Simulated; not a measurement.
# Co3Ta2, r2SCAN: a self-consistent calculation at fixed positions

Program: an electronic-structure code (development build), plane waves with its own PAW datasets. The cell is a crystal's, with a point defect. It was generated, and needn't be a real material.

## Input

Lengths are in Å, energies in eV and positions fractional. Keys for the starting density, mixing and convergence are left out.

```yaml
crystal:
  lattice:
    - [0.065982, 3.420924, 3.398134]
    - [3.506545, 0.001434, 3.462682]
    - [3.49007, 3.468997, 0.017909]
  atoms:
    - { symbol: Co, position: [0.627989, 0.628492, 0.675344] }
    - { symbol: Co, position: [0.134602, 0.67064, 0.582295] }
    - { symbol: Co, position: [0.691427, 0.591608, 0.106977] }
    - { symbol: Ta, position: [0.959106, 0.947065, 0.122312] }
    - { symbol: Ta, position: [0.259063, 0.263188, 0.22176] }
kpoints:
  mp_grid: { grid: [5, 5, 5], shift: [0.5, 0.5, 0.5] }
magnetization:
  spin_polarized: false
scf:
  occupations: { method: fermi_dirac }
  lower_state_search: "off"
hamiltonian:
  pseudopotentials: { kind: paw }
  xc: r2scan
basis:
  ecutwfc: 500
```

## Result

- Free energy: -35279.8926 eV per cell, -7055.9785 eV per atom (its zero depends on the PAW datasets)
- Energy extrapolated to zero smearing: -35279.7833 eV per cell
- Valence electrons: 77
- k-points at the start of the run: 63
- Spin: not polarised

Electrons near each atom are the smooth valence density's integral over a sphere (radii in Å: Co 1.39, Ta 1.40). The spheres may overlap, only waves up to 11 Å⁻¹ are summed, and the values aren't ionic charges.

| Atom | Electrons |
|---|---|
| Co 1 | 16.95 |
| Co 2 | 16.98 |
| Co 3 | 16.96 |
| Ta 4 | 11.28 |
| Ta 5 | 11.11 |

Long-wave Fourier components of the smooth valence density, as its integral over the cell times exp(-iG·r), in electrons:

| h k l | d, Å | Re | Im |
|---|---|---|---|
| 1 1 1 | 4.008 | -0.72 | -5.38 |
| 0 1 0 | 4.007 | -21.2 | 24.8 |
| 0 0 1 | 3.981 | -0.04 | -3.58 |
| 1 0 0 | 3.908 | 2.17 | 6.60 |
| 0 1 1 | 3.464 | -9.70 | -17.3 |
| 1 0 1 | 3.444 | -4.10 | 8.57 |
| 1 1 0 | 3.421 | 0.10 | -8.58 |
| 1 2 1 | 2.464 | 20.9 | 2.01 |
| 1 1 2 | 2.460 | -1.12 | 5.94 |
| 0 1 -1 | 2.444 | 15.8 | -0.64 |
| 1 -1 0 | 2.425 | 18.7 | -9.30 |
| 2 1 1 | 2.410 | -2.10 | 0.40 |
| 1 0 -1 | 2.405 | -2.15 | 15.5 |
| 1 2 2 | 2.105 | 6.69 | -13.6 |

This state isn't known to be the ground state.
